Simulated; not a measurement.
# KCl2, PBE0: a self-consistent calculation at fixed positions

Program: an electronic-structure code (development build), plane waves with its own PAW datasets. The system is an isolated atom, molecule or cluster in a periodic box.

## Input

Lengths are in Å, energies in eV and positions fractional. Keys for the starting density, mixing and convergence are left out.

```yaml
crystal:
  lattice:
    - [8.107638, 0.0, 0.0]
    - [0.0, 12.591187, 0.0]
    - [0.0, 0.0, 10.175341]
  atoms:
    - { symbol: K, position: [0.501910032, 0.49921847, 0.498046948] }
    - { symbol: Cl, position: [0.467756547, 0.301194855, 0.37270502] }
    - { symbol: Cl, position: [0.532243453, 0.698805145, 0.62729498] }
kpoints:
  mp_grid: { grid: [1, 1, 1], shift: [0, 0, 0] }
magnetization:
  spin_polarized: false
scf:
  occupations: { method: fermi_dirac }
hamiltonian:
  pseudopotentials: { kind: paw }
  xc: pbe0
basis:
  ecutwfc: 420
```

## Result

- Free energy: -3700.3269 eV per cell, -1233.4423 eV per atom (its zero depends on the PAW datasets)
- Valence electrons: 23
- k-points at the start of the run: 1
- Spin: not polarised

Electrons near each atom are the smooth valence density's integral over a sphere (radii in Å: K 1.40, Cl 1.28). The spheres may overlap, only waves up to 11 Å⁻¹ are summed, and the values aren't ionic charges.

| Atom | Electrons |
|---|---|
| K 1 | 7.83 |
| Cl 2 | 6.04 |
| Cl 3 | 6.04 |

Long-wave Fourier components of the smooth valence density, as its integral over the cell times exp(-iG·r), in electrons:

| h k l | d, Å | Re | Im |
|---|---|---|---|
| 0 1 0 | 12.591 | -12.5 | -0.04 |
| 0 0 1 | 10.175 | -17.5 | -0.10 |
| 1 0 0 | 8.108 | -20.6 | 0.09 |
| 0 1 1 | 7.914 | 1.62 | 0.14 |
| 0 1 -1 | 7.914 | 19.6 | -0.06 |
| 1 1 0 | 6.817 | 9.02 | -0.05 |
| 1 -1 0 | 6.817 | 13.8 | -0.13 |
| 1 0 1 | 6.341 | 14.1 | 0.01 |
| 1 0 -1 | 6.341 | 17.6 | -0.18 |
| 0 2 0 | 6.296 | -2.55 | 0.07 |
| 1 1 1 | 5.663 | 0.26 | -0.04 |
| 1 1 -1 | 5.663 | -16.6 | 0.14 |
| 1 -1 1 | 5.663 | -18.7 | 0.03 |
| 1 -1 -1 | 5.663 | -4.00 | 0.21 |

A later search on this cell and these settings reached a state 30 meV per atom lower, so the state above isn't the ground state.
